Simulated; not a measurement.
# O3PbTi, r2SCAN +U with spin-orbit coupling: a self-consistent calculation at fixed positions

Program: an electronic-structure code (development build), plane waves with its own PAW datasets. The cell is strained, with displaced atoms. It was generated, and needn't be a real material.

## Input

Lengths are in Å, energies in eV and positions fractional. Keys for the starting density, mixing and convergence are left out.

```yaml
crystal:
  lattice:
    - [4.01132629, -0.0868422, 0.05666968]
    - [-0.0868422, 3.86285025, 0.0266063]
    - [0.06002147, 0.02817995, 4.13914918]
  atoms:
    - { symbol: O, position: [0.52182928, 0.97597855, 0.5988915] }
    - { symbol: O, position: [0.96200187, 0.46792338, 0.60735481] }
    - { symbol: O, position: [0.51179244, 0.49615447, 0.14304188] }
    - { symbol: Pb, position: [0.03356395, 0.9994057, 0.01911761] }
    - { symbol: Ti, position: [0.52466691, 0.52199591, 0.53967128], spin: 1, spin_axis: [0.0145, 0.00681, 0.99987] }
kpoints:
  mp_grid: { grid: [5, 5, 4], shift: [0.0, 0.5, 0.0] }
magnetization:
  noncollinear: true
  spin_orbit: true
scf:
  occupations: { method: fermi_dirac }
hamiltonian:
  pseudopotentials: { kind: paw_fr }
  xc: r2scan
  hubbard:
    projectors: all-electron-ortho-atomic
    sites: [{ species: Ti, l: d, u_eff: 3.03 }]
basis:
  ecutwfc: 500
```

## Result

- Free energy: -16097.8182 eV per cell, -3219.5636 eV per atom (its zero depends on the PAW datasets)
- Energy extrapolated to zero smearing: -16097.8182 eV per cell
- Valence electrons: 44
- k-points at the start of the run: 100
- Spin: spinor wavefunctions, with every site's spin moment under 0.01 μB

Electrons near each atom are the smooth valence density's integral over a sphere (radii in Å: O 0.95, Pb 1.40, Ti 1.40). The spheres may overlap, only waves up to 11 Å⁻¹ are summed, and the values aren't ionic charges.

| Atom | Electrons |
|---|---|
| O 1 | 5.80 |
| O 2 | 5.76 |
| O 3 | 5.84 |
| Pb 4 | 11.79 |
| Ti 5 | 12.79 |

Eigenvalues of the Hubbard occupation matrices (spin and orbital together):

- Ti 5 3d: 0.16 0.16 0.19 0.19 0.20 0.20 0.28 0.28 0.31 0.31

Long-wave Fourier components of the smooth valence density, as the integral over the cell of the density times exp(-iG·r), in electrons:

| h k l | d, Å | Re | Im |
|---|---|---|---|
| 0 0 1 | 4.138 | -4.07 | 3.18 |
| 1 0 0 | 4.007 | -4.54 | 1.72 |
| 0 1 0 | 3.860 | -4.20 | 0.86 |
| 1 0 1 | 2.921 | 9.93 | -2.60 |
| 1 -1 0 | 2.844 | 9.45 | -0.97 |
| 0 1 1 | 2.843 | 10.5 | -0.05 |
| 1 0 -1 | 2.837 | 12.1 | -4.64 |
| 0 1 -1 | 2.802 | 10.7 | -1.56 |
| 1 1 0 | 2.720 | 9.05 | -5.43 |
| 1 -1 1 | 2.354 | 7.01 | -8.69 |
| 1 -1 -1 | 2.333 | 8.78 | 4.50 |
| 1 1 1 | 2.305 | 8.98 | -4.75 |
| 1 1 -1 | 2.242 | 6.35 | 7.81 |
| 0 0 2 | 2.069 | 9.76 | -12.8 |

This state isn't known to be the ground state.
